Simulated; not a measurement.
# Os4Sb4S4, PBE: a self-consistent calculation at fixed positions

Program: an electronic-structure code (development build), plane waves with its own PAW datasets. The cell is a known structure type with other elements put in, then strained and with its atoms displaced. It was generated, and needn't be a real material.

## Input

Lengths are in Å, energies in eV and positions fractional. Keys for the starting density, mixing and convergence are left out.

```yaml
crystal:
  lattice:
    - [5.673, 0.040017, -0.15699]
    - [0.040017, 5.922321, -0.028433]
    - [-0.15699, -0.028433, 5.920213]
  atoms:
    - { symbol: Os, position: [0.989364, 0.257236, 0.002277] }
    - { symbol: Os, position: [0.010697, 0.745586, 0.505358] }
    - { symbol: Os, position: [0.504704, 0.259449, 0.505115] }
    - { symbol: Os, position: [0.494992, 0.741308, 0.994786] }
    - { symbol: Sb, position: [0.371, 0.632773, 0.374964] }
    - { symbol: Sb, position: [0.629763, 0.376224, 0.872495] }
    - { symbol: Sb, position: [0.115592, 0.631164, 0.868608] }
    - { symbol: Sb, position: [0.882344, 0.36539, 0.380007] }
    - { symbol: S, position: [0.62479, 0.866449, 0.625791] }
    - { symbol: S, position: [0.371029, 0.124395, 0.127207] }
    - { symbol: S, position: [0.878845, 0.873581, 0.118033] }
    - { symbol: S, position: [0.122002, 0.123872, 0.617458] }
kpoints:
  mp_grid: { grid: [3, 3, 3], shift: [0.0, 0.0, 0.0] }
magnetization:
  spin_polarized: false
scf:
  occupations: { method: fermi_dirac }
  lower_state_search: "off"
hamiltonian:
  pseudopotentials: { kind: paw }
  xc: pbe
basis:
  ecutwfc: 420
```

## Result

- Free energy: -75076.9496 eV per cell, -6256.4125 eV per atom (its zero depends on the PAW datasets)
- Energy extrapolated to zero smearing: -75076.7691 eV per cell
- Valence electrons: 148
- k-points at the start of the run: 14
- Spin: not polarised

Electrons near each atom are the smooth valence density's integral over a sphere (radii in Å: Os 1.40, Sb 1.40, S 1.32). The spheres may overlap, only waves up to 11 Å⁻¹ are summed, and the values aren't ionic charges.

| Atom | Electrons |
|---|---|
| Os 1 | 15.52 |
| Os 2 | 15.58 |
| Os 3 | 15.44 |
| Os 4 | 15.44 |
| Sb 5 | 13.79 |
| Sb 6 | 13.96 |
| Sb 7 | 13.88 |
| Sb 8 | 13.77 |
| S 9 | 5.55 |
| S 10 | 5.51 |
| S 11 | 5.55 |
| S 12 | 5.59 |

Long-wave Fourier components of the smooth valence density, as the integral over the cell of the density times exp(-iG·r), in electrons:

| h k l | d, Å | Re | Im |
|---|---|---|---|
| 0 1 0 | 5.922 | -24.0 | 0.57 |
| 0 0 1 | 5.913 | -0.85 | 1.89 |
| 1 0 0 | 5.667 | 1.58 | 0.03 |
| 1 0 -1 | 4.207 | 1.08 | 1.98 |
| 0 1 -1 | 4.203 | 1.08 | 1.48 |
| 0 1 1 | 4.166 | -1.23 | -0.63 |
| 1 1 0 | 4.122 | 17.3 | -1.00 |
| 1 -1 0 | 4.067 | -16.9 | -0.04 |
| 1 0 1 | 3.985 | -1.36 | 1.60 |
| 1 1 -1 | 3.456 | 9.53 | -23.0 |
| 1 -1 -1 | 3.403 | -10.8 | 21.6 |
| 1 1 1 | 3.311 | -10.5 | -22.3 |
| 1 -1 1 | 3.301 | 11.7 | 20.9 |
| 0 2 0 | 2.961 | -38.7 | 0.37 |

This state isn't known to be the ground state.
